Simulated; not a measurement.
# PrCuGa3, PBE +U: a self-consistent calculation at fixed positions

Program: an electronic-structure code (development build), plane waves with its own PAW datasets. The cell is strained, with displaced atoms. It was generated, and needn't be a real material.

## Input

Lengths are in Å, energies in eV and positions fractional. Keys for the starting density, mixing and convergence are left out.

```yaml
crystal:
  lattice:
    - [-0.02971, 4.196116, 0.038543]
    - [4.083872, -0.02971, 0.051952]
    - [1.962351, 2.035179, -5.038028]
  atoms:
    - { symbol: Pr, position: [0.241366, 0.139243, 0.708114], spin: 2.0 }
    - { symbol: Cu, position: [0.490863, 0.487358, 0.993061], spin: 1.0 }
    - { symbol: Ga, position: [0.928295, 0.4818, 0.154371], spin: 0.0 }
    - { symbol: Ga, position: [0.461324, 0.855112, 0.176814], spin: 0.0 }
    - { symbol: Ga, position: [0.764892, 0.767876, 0.489893], spin: 0.0 }
kpoints:
  mp_grid: { grid: [5, 5, 4], shift: [0.0, 0.0, 0.0] }
magnetization:
  spin_polarized: true
scf:
  occupations: { method: fermi_dirac, width: 0.1302 }
hamiltonian:
  pseudopotentials: { kind: paw }
  xc: pbe
  hubbard:
    projectors: all-electron-ortho-atomic
    sites:
      - { species: Cu, l: d, u_eff: 6.78 }
      - { species: Pr, l: f, u_eff: 4.01 }
basis:
  ecutwfc: 420
```

## Result

- Free energy: -24908.2463 eV per cell, -4981.6493 eV per atom (its zero depends on the PAW datasets)
- Energy extrapolated to zero smearing: -24908.2106 eV per cell
- Valence electrons: 71
- k-points at the start of the run: 51
- Spin: collinear
- Total spin moment of the cell: about 2.0 μB

Electrons near each atom are the smooth valence density's integral over a sphere (radii in Å: Pr 1.40, Cu 1.40, Ga 1.40). The spheres may overlap, only waves up to 11 Å⁻¹ are summed, and the values aren't ionic charges. The spin moments are the program's own, from other spheres that don't overlap.

| Atom | Electrons | Spin moment, μB |
|---|---|---|
| Pr 1 | 10.44 | 1.97 |
| Cu 2 | 19.29 | 0.00 |
| Ga 3 | 12.46 | 0.00 |
| Ga 4 | 12.57 | 0.00 |
| Ga 5 | 12.25 | -0.01 |

Long-wave Fourier components of the smooth valence density, as its integral over the cell times exp(-iG·r), in electrons:

| h k l | d, Å | Re | Im |
|---|---|---|---|
| 0 0 1 | 5.081 | 14.9 | -10.2 |
| 1 0 0 | 3.904 | -15.5 | 3.74 |
| 1 0 1 | 3.852 | -6.91 | -6.84 |
| 0 1 0 | 3.822 | -13.9 | 10.1 |
| 0 1 1 | 3.755 | -8.87 | -0.47 |
| 1 -1 0 | 2.948 | 12.2 | -0.75 |
| 1 1 1 | 2.905 | 10.3 | 1.69 |
| 1 0 -1 | 2.660 | -20.1 | -7.55 |
| 0 1 -1 | 2.640 | -26.9 | -10.5 |
| 1 0 2 | 2.612 | -12.2 | 9.46 |
| 0 1 2 | 2.575 | -13.3 | 7.57 |
| 1 1 0 | 2.556 | -8.18 | -11.4 |
| 1 -1 1 | 2.555 | 1.84 | 16.5 |
| 1 -1 -1 | 2.544 | -7.73 | -14.6 |

This state isn't known to be the ground state. An open f shell has many self-consistent states, and a run often ends in a higher one.
